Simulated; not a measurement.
# Pd6Tm2, PBE: a self-consistent calculation at fixed positions

Program: an electronic-structure code (development build), plane waves with its own PAW datasets. The cell matches entry 1539754 of the Crystallography Open Database, at 1.017 times its volume per atom.

## Input

Lengths are in Å, energies in eV and positions fractional. Keys for the starting density, mixing and convergence are left out.

```yaml
crystal:
  lattice:
    - [4.06109292, 4.06109292, 0.0]
    - [4.06109292, -4.06109292, 0.0]
    - [0.0, 0.0, 4.06109292]
  atoms:
    - { symbol: Pd, position: [0.25, 0.75, 0.5] }
    - { symbol: Pd, position: [0.75, 0.25, 0.5] }
    - { symbol: Pd, position: [0.25, 0.25, 0.5] }
    - { symbol: Pd, position: [0.75, 0.75, 0.5] }
    - { symbol: Pd, position: [0.0, 0.5, 0.0] }
    - { symbol: Pd, position: [0.5, 0.0, 0.0] }
    - { symbol: Tm, position: [0.0, 0.0, 0.0] }
    - { symbol: Tm, position: [0.5, 0.5, 0.0] }
kpoints:
  mp_grid: { grid: [3, 3, 5], shift: [0.5, 0.5, 0.5] }
magnetization:
  spin_polarized: true
scf:
  occupations: { method: fermi_dirac }
hamiltonian:
  pseudopotentials: { kind: paw }
  xc: pbe
basis:
  ecutwfc: 420
```

## Result

- Free energy: -67665.9291 eV per cell, -8458.2411 eV per atom (its zero depends on the PAW datasets)
- Energy extrapolated to zero smearing: -67665.6612 eV per cell
- Valence electrons: 154
- k-points at the start of the run: 23 (the crystal's symmetry wasn't imposed)
- Spin: collinear
- Total spin moment of the cell: about 3.4 μB

Electrons near each atom are the smooth valence density's integral over a sphere (radii in Å: Pd 1.40, Tm 1.40). The spheres may overlap, only waves up to 11 Å⁻¹ are summed, and the values aren't ionic charges. The spin moments are the program's own, from other spheres that don't overlap.

| Atom | Electrons | Spin moment, μB |
|---|---|---|
| Pd 1 | 17.32 | 0.03 |
| Pd 2 | 17.32 | 0.03 |
| Pd 3 | 17.32 | 0.03 |
| Pd 4 | 17.32 | 0.03 |
| Pd 5 | 17.33 | 0.03 |
| Pd 6 | 17.33 | 0.03 |
| Tm 7 | 21.05 | 1.60 |
| Tm 8 | 21.05 | 1.60 |

Long-wave Fourier components of the smooth valence density, as its integral over the cell times exp(-iG·r), in electrons:

| h k l | d, Å | Re | Im |
|---|---|---|---|
| 0 0 1 | 4.061 | 8.21 | 0.00 |
| 1 1 0 | 4.061 | 8.20 | 0.00 |
| 1 -1 0 | 4.061 | 8.21 | 0.00 |
| 0 2 0 | 2.872 | 8.09 | 0.00 |
| 1 1 1 | 2.872 | 8.09 | 0.00 |
| 1 1 -1 | 2.872 | 8.09 | 0.00 |
| 1 -1 1 | 2.872 | 8.09 | 0.00 |
| 1 -1 -1 | 2.872 | 8.09 | 0.00 |
| 2 0 0 | 2.872 | 8.09 | 0.00 |
| 0 2 1 | 2.345 | 81.4 | 0.00 |
| 0 2 -1 | 2.345 | 81.4 | 0.00 |
| 2 0 1 | 2.345 | 81.4 | 0.00 |
| 2 0 -1 | 2.345 | 81.4 | 0.00 |
| 0 0 2 | 2.030 | 68.8 | 0.00 |

This state isn't known to be the ground state. An open f shell has many self-consistent states, and a run often ends in a higher one.
